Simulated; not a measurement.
# Os4Si4Th2, r2SCAN +U: a self-consistent calculation at fixed positions

Program: an electronic-structure code (development build), plane waves with its own PAW datasets. The cell is a known structure type with other elements put in, at an estimated volume. It was generated, and needn't be a real material.

## Input

Lengths are in Å, energies in eV and positions fractional. Keys for the starting density, mixing and convergence are left out.

```yaml
crystal:
  lattice:
    - [4.169527, 4.169527, 0.0]
    - [6.25429, 2.084763, -4.878894]
    - [2.084763, 6.25429, -4.878894]
  atoms:
    - { symbol: Os, position: [0.25, 0.0, 0.5], spin: 2.0 }
    - { symbol: Os, position: [0.75, 0.5, 0.0], spin: -2.0 }
    - { symbol: Os, position: [0.25, 0.5, 0.0], spin: 2.0 }
    - { symbol: Os, position: [0.75, 0.0, 0.5], spin: -2.0 }
    - { symbol: Si, position: [0.2368, 0.1316, 0.1316] }
    - { symbol: Si, position: [0.7368, 0.6316, 0.6316] }
    - { symbol: Si, position: [0.2632, 0.3684, 0.3684] }
    - { symbol: Si, position: [0.7632, 0.8684, 0.8684] }
    - { symbol: Th, position: [0.0, 0.0, 0.0] }
    - { symbol: Th, position: [0.5, 0.5, 0.5] }
kpoints:
  mp_grid: { grid: [5, 4, 4], shift: [0.5, 0.0, 0.0] }
magnetization:
  spin_polarized: true
  magnetic_field: -31.09
scf:
  occupations: { method: gaussian, width: 0.0151 }
hamiltonian:
  pseudopotentials: { kind: paw }
  xc: r2scan
  hubbard:
    projectors: all-electron-ortho-atomic
    sites: [{ species: Os, l: d, u: 3.86, j: 0.83 }]
basis:
  ecutwfc: 500
```

## Result

- Free energy: -74632.3953 eV per cell, -7463.2395 eV per atom (its zero depends on the PAW datasets)
- Energy extrapolated to zero smearing: -74632.3950 eV per cell
- Valence electrons: 104
- k-points at the start of the run: 27
- Spin: collinear, with every site's spin moment under 0.01 μB

Electrons near each atom are the smooth valence density's integral over a sphere (radii in Å: Os 1.40, Si 1.40, Th 1.40). The spheres may overlap, only waves up to 11 Å⁻¹ are summed, and the values aren't ionic charges.

| Atom | Electrons |
|---|---|
| Os 1 | 15.33 |
| Os 2 | 15.33 |
| Os 3 | 15.33 |
| Os 4 | 15.33 |
| Si 5 | 4.15 |
| Si 6 | 4.15 |
| Si 7 | 4.15 |
| Si 8 | 4.15 |
| Th 9 | 8.52 |
| Th 10 | 8.52 |

Long-wave Fourier components of the smooth valence density, as its integral over the cell times exp(-iG·r), in electrons:

| h k l | d, Å | Re | Im |
|---|---|---|---|
| 0 1 1 | 4.879 | -37.3 | 0.00 |
| 1 0 1 | 3.834 | 6.49 | 0.00 |
| 1 1 0 | 3.834 | 6.49 | 0.00 |
| 1 1 2 | 3.834 | 6.48 | 0.00 |
| 1 2 1 | 3.834 | 6.48 | 0.00 |
| 0 1 -1 | 2.948 | -24.8 | 0.00 |
| 2 2 2 | 2.948 | -24.8 | 0.00 |
| 1 0 -1 | 2.565 | 7.13 | 0.00 |
| 1 2 3 | 2.565 | 7.12 | 0.00 |
| 1 3 2 | 2.565 | 7.12 | 0.00 |
| 1 -1 0 | 2.565 | 7.13 | 0.00 |
| 2 1 1 | 2.523 | 34.5 | 0.00 |
| 0 0 2 | 2.523 | 34.5 | 0.00 |
| 0 2 0 | 2.523 | 34.5 | 0.00 |

This state isn't known to be the ground state.
